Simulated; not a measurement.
# F6SnCu, PBE: a self-consistent calculation at fixed positions

Program: an electronic-structure code (development build), plane waves with its own PAW datasets. The cell is strained, with displaced atoms. It was generated, and needn't be a real material.

## Input

Lengths are in Å, energies in eV and positions fractional. Keys for the starting density, mixing and convergence are left out.

```yaml
crystal:
  lattice:
    - [3.053883, 1.525752, 4.302519]
    - [-2.282663, 4.583519, 0.006424]
    - [-2.510739, 1.517379, 4.288874]
  atoms:
    - { symbol: F, position: [0.750574, 0.235435, 0.117755] }
    - { symbol: F, position: [0.238026, 0.758588, 0.883628] }
    - { symbol: F, position: [0.732544, 0.597175, 0.536015] }
    - { symbol: F, position: [0.280557, 0.398595, 0.448006] }
    - { symbol: Sn, position: [0.498941, 0.515715, 0.997549] }
    - { symbol: Cu, position: [0.999791, 0.014049, 0.002326] }
    - { symbol: F, position: [0.273958, 0.153167, 0.090695] }
    - { symbol: F, position: [0.757435, 0.878547, 0.890485] }
kpoints:
  mp_grid: { grid: [4, 4, 5], shift: [0.5, 0.0, 0.5] }
magnetization:
  spin_polarized: false
scf:
  occupations: { method: fermi_dirac }
  lower_state_search: "off"
hamiltonian:
  pseudopotentials: { kind: paw }
  xc: pbe
basis:
  ecutwfc: 420
```

## Result

- Free energy: -17498.9913 eV per cell, -2187.3739 eV per atom (its zero depends on the PAW datasets)
- Energy extrapolated to zero smearing: -17498.9132 eV per cell
- Valence electrons: 75
- k-points at the start of the run: 40
- Spin: not polarised

Electrons near each atom are the smooth valence density's integral over a sphere (radii in Å: F 0.96, Sn 1.40, Cu 1.40). The spheres may overlap, only waves up to 11 Å⁻¹ are summed, and the values aren't ionic charges.

| Atom | Electrons |
|---|---|
| F 1 | 6.74 |
| F 2 | 6.73 |
| F 3 | 6.72 |
| F 4 | 6.78 |
| Sn 5 | 13.05 |
| Cu 6 | 18.84 |
| F 7 | 6.75 |
| F 8 | 6.73 |

Long-wave Fourier components of the smooth valence density, as its integral over the cell times exp(-iG·r), in electrons:

| h k l | d, Å | Re | Im |
|---|---|---|---|
| 1 0 0 | 4.686 | 3.99 | 0.13 |
| 0 1 0 | 4.320 | 4.95 | -1.38 |
| 1 0 1 | 4.291 | 5.45 | 0.13 |
| 0 1 1 | 4.237 | 7.19 | -0.51 |
| 0 0 1 | 3.894 | 32.3 | -0.14 |
| 1 -1 0 | 3.738 | 29.9 | 1.71 |
| 1 1 1 | 3.737 | 30.1 | 0.04 |
| 1 1 0 | 2.810 | 19.0 | 0.45 |
| 1 -1 -1 | 2.764 | 14.0 | 2.30 |
| 2 0 1 | 2.734 | 16.9 | 0.30 |
| 1 -1 1 | 2.634 | 11.0 | 1.93 |
| 1 1 2 | 2.596 | 4.96 | -1.90 |
| 0 2 1 | 2.560 | 4.40 | -3.15 |
| 1 0 -1 | 2.435 | 9.29 | -1.15 |

This state isn't known to be the ground state.
